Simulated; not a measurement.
# Pb3O8V2, PBE: a self-consistent calculation at fixed positions

Program: an electronic-structure code (development build), plane waves with its own PAW datasets. The cell matches entry 1534194 of the Crystallography Open Database, at 1.000 times its volume per atom.

## Input

Lengths are in Å, energies in eV and positions fractional. Keys for the starting density, mixing and convergence are left out.

```yaml
crystal:
  lattice:
    - [7.65, 0.0, 0.0]
    - [5.31125, 5.50573, 0.0]
    - [5.31125, 2.25613, 5.02224]
  atoms:
    - { symbol: Pb, position: [0.0, 0.0, 0.0] }
    - { symbol: O, position: [0.335, 0.335, 0.335] }
    - { symbol: O, position: [0.665, 0.665, 0.665] }
    - { symbol: O, position: [0.282, 0.282, 0.75] }
    - { symbol: O, position: [0.75, 0.282, 0.282] }
    - { symbol: O, position: [0.282, 0.75, 0.282] }
    - { symbol: O, position: [0.718, 0.718, 0.25] }
    - { symbol: O, position: [0.718, 0.25, 0.718] }
    - { symbol: O, position: [0.25, 0.718, 0.718] }
    - { symbol: Pb, position: [0.208, 0.208, 0.208] }
    - { symbol: Pb, position: [0.792, 0.792, 0.792] }
    - { symbol: V, position: [0.412, 0.412, 0.412] }
    - { symbol: V, position: [0.588, 0.588, 0.588] }
kpoints:
  mp_grid: { grid: [4, 4, 4], shift: [0.5, 0.5, 0.5] }
magnetization:
  spin_polarized: false
scf:
  occupations: { method: fermi_dirac }
  lower_state_search: "off"
hamiltonian:
  pseudopotentials: { kind: paw }
  xc: pbe
basis:
  ecutwfc: 420
```

## Result

- Free energy: -46086.6994 eV per cell, -3545.1307 eV per atom (its zero depends on the PAW datasets)
- Energy extrapolated to zero smearing: -46086.6994 eV per cell
- Valence electrons: 116
- k-points at the start of the run: 10
- Spin: not polarised

Electrons near each atom are the smooth valence density's integral over a sphere (radii in Å: Pb 1.40, O 0.95, V 1.40). The spheres may overlap, only waves up to 11 Å⁻¹ are summed, and the values aren't ionic charges.

| Atom | Electrons |
|---|---|
| Pb 1 | 11.62 |
| O 2 | 5.81 |
| O 3 | 5.81 |
| O 4 | 5.67 |
| O 5 | 5.67 |
| O 6 | 5.67 |
| O 7 | 5.67 |
| O 8 | 5.67 |
| O 9 | 5.67 |
| Pb 10 | 11.65 |
| Pb 11 | 11.65 |
| V 12 | 15.54 |
| V 13 | 15.54 |

Long-wave Fourier components of the smooth valence density, as its integral over the cell times exp(-iG·r), in electrons:

| h k l | d, Å | Re | Im |
|---|---|---|---|
| 1 1 1 | 6.826 | -5.09 | 0.00 |
| 0 0 1 | 5.022 | -11.9 | 0.00 |
| 1 0 0 | 5.022 | -11.9 | 0.00 |
| 0 1 0 | 5.022 | -11.9 | 0.00 |
| 0 1 1 | 4.622 | 7.88 | 0.00 |
| 1 0 1 | 4.622 | 7.88 | 0.00 |
| 1 1 0 | 4.622 | 7.88 | 0.00 |
| 1 1 2 | 3.641 | -6.34 | 0.00 |
| 1 2 1 | 3.641 | -6.34 | 0.00 |
| 2 1 1 | 3.641 | -6.34 | 0.00 |
| 2 2 2 | 3.413 | -19.6 | 0.00 |
| 1 2 2 | 3.213 | 30.9 | 0.00 |
| 2 1 2 | 3.213 | 30.9 | 0.00 |
| 2 2 1 | 3.213 | 30.9 | 0.00 |

This state isn't known to be the ground state.
